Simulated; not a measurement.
# K2Cu2Ce2Se6, PBE: a self-consistent calculation at fixed positions

Program: an electronic-structure code (development build), plane waves with its own PAW datasets. The cell is a known structure type with other elements put in, then strained and with its atoms displaced. It was generated, and needn't be a real material.

## Input

Lengths are in Å, energies in eV and positions fractional. Keys for the starting density, mixing and convergence are left out.

```yaml
crystal:
  lattice:
    - [3.936658, 0.014102, -0.027123]
    - [1.941751, -7.416398, 0.0435]
    - [0.071263, 0.079547, -10.060309]
  atoms:
    - { symbol: K, position: [0.743987, 0.503258, 0.751185] }
    - { symbol: K, position: [0.260081, 0.498879, 0.256384] }
    - { symbol: Cu, position: [0.429109, 0.067646, 0.760472] }
    - { symbol: Cu, position: [0.521574, 0.928701, 0.257712] }
    - { symbol: Ce, position: [0.990563, 0.971816, 0.996009] }
    - { symbol: Ce, position: [0.007318, 0.986638, 0.512405] }
    - { symbol: Se, position: [0.05778, 0.853131, 0.756864] }
    - { symbol: Se, position: [0.935379, 0.127159, 0.254268] }
    - { symbol: Se, position: [0.375305, 0.237641, 0.958123] }
    - { symbol: Se, position: [0.620622, 0.758749, 0.443976] }
    - { symbol: Se, position: [0.586889, 0.755689, 0.045972] }
    - { symbol: Se, position: [0.425521, 0.23163, 0.555178] }
kpoints:
  mp_grid: { grid: [5, 3, 2], shift: [0.5, 0.0, 0.0] }
magnetization:
  spin_polarized: false
scf:
  occupations: { method: fermi_dirac }
  lower_state_search: "off"
hamiltonian:
  pseudopotentials: { kind: paw }
  xc: pbe
basis:
  ecutwfc: 420
```

## Result

- Free energy: -62304.8248 eV per cell, -5192.0687 eV per atom (its zero depends on the PAW datasets)
- Energy extrapolated to zero smearing: -62304.8171 eV per cell
- Valence electrons: 176
- k-points at the start of the run: 16
- Spin: not polarised

Electrons near each atom are the smooth valence density's integral over a sphere (radii in Å: K 1.40, Cu 1.40, Ce 1.40, Se 1.40). The spheres may overlap, only waves up to 11 Å⁻¹ are summed, and the values aren't ionic charges.

| Atom | Electrons |
|---|---|
| K 1 | 7.83 |
| K 2 | 7.82 |
| Cu 3 | 18.71 |
| Cu 4 | 18.77 |
| Ce 5 | 9.67 |
| Ce 6 | 9.63 |
| Se 7 | 15.35 |
| Se 8 | 15.20 |
| Se 9 | 15.15 |
| Se 10 | 15.29 |
| Se 11 | 15.30 |
| Se 12 | 15.20 |

Long-wave Fourier components of the smooth valence density, as its integral over the cell times exp(-iG·r), in electrons:

| h k l | d, Å | Re | Im |
|---|---|---|---|
| 0 0 1 | 10.059 | 1.04 | 0.63 |
| 0 1 0 | 7.423 | 60.4 | 4.34 |
| 0 1 -1 | 6.017 | -10.6 | 0.49 |
| 0 1 1 | 5.929 | 10.3 | 0.77 |
| 0 0 2 | 5.029 | -14.3 | 5.16 |
| 0 1 -2 | 4.194 | -13.5 | -2.95 |
| 0 1 2 | 4.134 | -20.0 | 2.96 |
| 1 0 0 | 3.811 | -34.6 | -3.49 |
| 1 1 0 | 3.798 | -28.2 | -2.10 |
| 0 2 0 | 3.711 | -8.34 | 0.58 |
| 1 0 1 | 3.585 | 15.3 | -2.48 |
| 1 1 1 | 3.564 | -16.2 | -3.29 |
| 1 0 -1 | 3.544 | -14.8 | -7.26 |
| 1 1 -1 | 3.542 | 14.2 | -1.26 |

This state isn't known to be the ground state.
